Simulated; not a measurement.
# Sb4Sn2Zn2, revPBE: a self-consistent calculation at fixed positions

Program: an electronic-structure code (development build), plane waves with its own PAW datasets. The cell is a known structure type with other elements put in, at an estimated volume. It was generated, and needn't be a real material.

## Input

Lengths are in Å, energies in eV and positions fractional. Keys for the starting density, mixing and convergence are left out.

```yaml
crystal:
  lattice:
    - [0.0, 6.195061, 0.0]
    - [6.195061, 0.0, 0.0]
    - [3.097531, 3.097531, -6.091264]
  atoms:
    - { symbol: Sb, position: [0.375, 0.389, 0.75] }
    - { symbol: Sb, position: [0.611, 0.125, 0.25] }
    - { symbol: Sb, position: [0.875, 0.861, 0.75] }
    - { symbol: Sb, position: [0.139, 0.625, 0.25] }
    - { symbol: Sn, position: [0.5, 0.5, 0.0] }
    - { symbol: Sn, position: [0.25, 0.75, 0.5] }
    - { symbol: Zn, position: [0.0, 0.0, 0.0] }
    - { symbol: Zn, position: [0.75, 0.25, 0.5] }
kpoints:
  mp_grid: { grid: [3, 3, 3], shift: [0.0, 0.0, 0.5] }
magnetization:
  spin_polarized: false
scf:
  occupations: { method: gaussian, width: 0.0108 }
  lower_state_search: "off"
hamiltonian:
  pseudopotentials: { kind: paw }
  xc: revpbe
basis:
  ecutwfc: 420
```

## Result

- Free energy: -44667.7584 eV per cell, -5583.4698 eV per atom (its zero depends on the PAW datasets)
- Energy extrapolated to zero smearing: -44667.7584 eV per cell
- Valence electrons: 112
- k-points at the start of the run: 6
- Spin: not polarised

Electrons near each atom are the smooth valence density's integral over a sphere (radii in Å: Sb 1.40, Sn 1.40, Zn 1.40). The spheres may overlap, only waves up to 11 Å⁻¹ are summed, and the values aren't ionic charges.

| Atom | Electrons |
|---|---|
| Sb 1 | 13.30 |
| Sb 2 | 13.30 |
| Sb 3 | 13.30 |
| Sb 4 | 13.30 |
| Sn 5 | 12.57 |
| Sn 6 | 12.57 |
| Zn 7 | 11.18 |
| Zn 8 | 11.18 |

Long-wave Fourier components of the smooth valence density, as its integral over the cell times exp(-iG·r), in electrons:

| h k l | d, Å | Re | Im |
|---|---|---|---|
| 0 1 0 | 5.522 | -2.48 | 2.48 |
| 0 1 1 | 5.522 | -2.48 | -2.48 |
| 1 0 0 | 5.522 | -2.48 | -2.48 |
| 1 0 1 | 5.522 | -2.48 | 2.48 |
| 1 1 0 | 3.556 | 36.9 | 40.4 |
| 1 1 2 | 3.556 | 36.9 | -40.4 |
| 1 -1 1 | 3.556 | 36.9 | 40.4 |
| 1 -1 -1 | 3.556 | 36.9 | -40.4 |
| 0 1 -1 | 3.396 | 1.25 | 1.25 |
| 1 0 -1 | 3.396 | 1.25 | -1.25 |
| 0 1 2 | 3.396 | 1.25 | -1.25 |
| 1 0 2 | 3.396 | 1.25 | 1.25 |
| 0 2 1 | 3.098 | -2.37 | 0.00 |
| 2 0 1 | 3.098 | -2.37 | 0.00 |

This state isn't known to be the ground state.
